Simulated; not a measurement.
# Zn2F8Sr2, a composed functional: a self-consistent calculation at fixed positions

Program: an electronic-structure code (development build), plane waves with its own PAW datasets. The cell is a known structure type with other elements put in, at an estimated volume. It was generated, and needn't be a real material.

## Input

Lengths are in Å, energies in eV and positions fractional. Keys for the starting density, mixing and convergence are left out.

```yaml
crystal:
  lattice:
    - [0.0, 5.461441, 0.0]
    - [5.461441, 0.0, 0.0]
    - [2.730721, 2.730721, -5.649201]
  atoms:
    - { symbol: Zn, position: [0.0, 0.0, 0.0] }
    - { symbol: Zn, position: [0.75, 0.25, 0.5] }
    - { symbol: F, position: [0.252, 0.357, 0.816] }
    - { symbol: F, position: [0.107, 0.182, 0.316] }
    - { symbol: F, position: [0.932, 0.827, 0.816] }
    - { symbol: F, position: [0.577, 0.502, 0.316] }
    - { symbol: F, position: [0.498, 0.893, 0.684] }
    - { symbol: F, position: [0.643, 0.068, 0.184] }
    - { symbol: F, position: [0.818, 0.423, 0.684] }
    - { symbol: F, position: [0.173, 0.748, 0.184] }
    - { symbol: Sr, position: [0.5, 0.5, 0.0] }
    - { symbol: Sr, position: [0.25, 0.75, 0.5] }
kpoints:
  mp_grid: { grid: [4, 4, 3], shift: [0.0, 0.0, 0.5] }
magnetization:
  spin_polarized: false
scf:
  occupations: { method: fermi_dirac }
  lower_state_search: "off"
hamiltonian:
  pseudopotentials: { kind: paw }
  xc: { exchange: r2scan, correlation: pbe }
total_charge: -2
basis:
  ecutwfc: 500
```

## Result

- Free energy: -20235.7660 eV per cell, -1686.3138 eV per atom (its zero depends on the PAW datasets)
- Energy extrapolated to zero smearing: -20235.7359 eV per cell
- Valence electrons: 102
- k-points at the start of the run: 26
- Spin: not polarised

Electrons near each atom are the smooth valence density's integral over a sphere (radii in Å: Zn 1.40, F 0.96, Sr 1.40). The spheres may overlap, only waves up to 11 Å⁻¹ are summed, and the values aren't ionic charges.

| Atom | Electrons |
|---|---|
| Zn 1 | 11.64 |
| Zn 2 | 11.64 |
| F 3 | 6.81 |
| F 4 | 6.80 |
| F 5 | 6.80 |
| F 6 | 6.80 |
| F 7 | 6.81 |
| F 8 | 6.80 |
| F 9 | 6.80 |
| F 10 | 6.80 |
| Sr 11 | 8.20 |
| Sr 12 | 8.20 |

Long-wave Fourier components of the smooth valence density, as its integral over the cell times exp(-iG·r), in electrons:

| h k l | d, Å | Re | Im |
|---|---|---|---|
| 0 1 0 | 4.917 | 3.50 | -3.50 |
| 0 1 1 | 4.917 | 3.50 | 3.50 |
| 1 0 0 | 4.917 | 3.50 | 3.50 |
| 1 0 1 | 4.917 | 3.50 | -3.50 |
| 1 1 2 | 3.188 | 26.4 | 0.00 |
| 1 -1 1 | 3.188 | 26.4 | 0.00 |
| 1 -1 -1 | 3.188 | 26.4 | 0.00 |
| 1 1 0 | 3.188 | 26.4 | 0.00 |
| 0 1 2 | 3.100 | 9.91 | -9.91 |
| 0 1 -1 | 3.100 | 9.91 | 9.91 |
| 1 0 2 | 3.100 | 9.91 | 9.91 |
| 1 0 -1 | 3.100 | 9.91 | -9.91 |
| 0 0 2 | 2.825 | -4.07 | 0.00 |
| 0 2 1 | 2.731 | -5.22 | 0.00 |

This state isn't known to be the ground state.
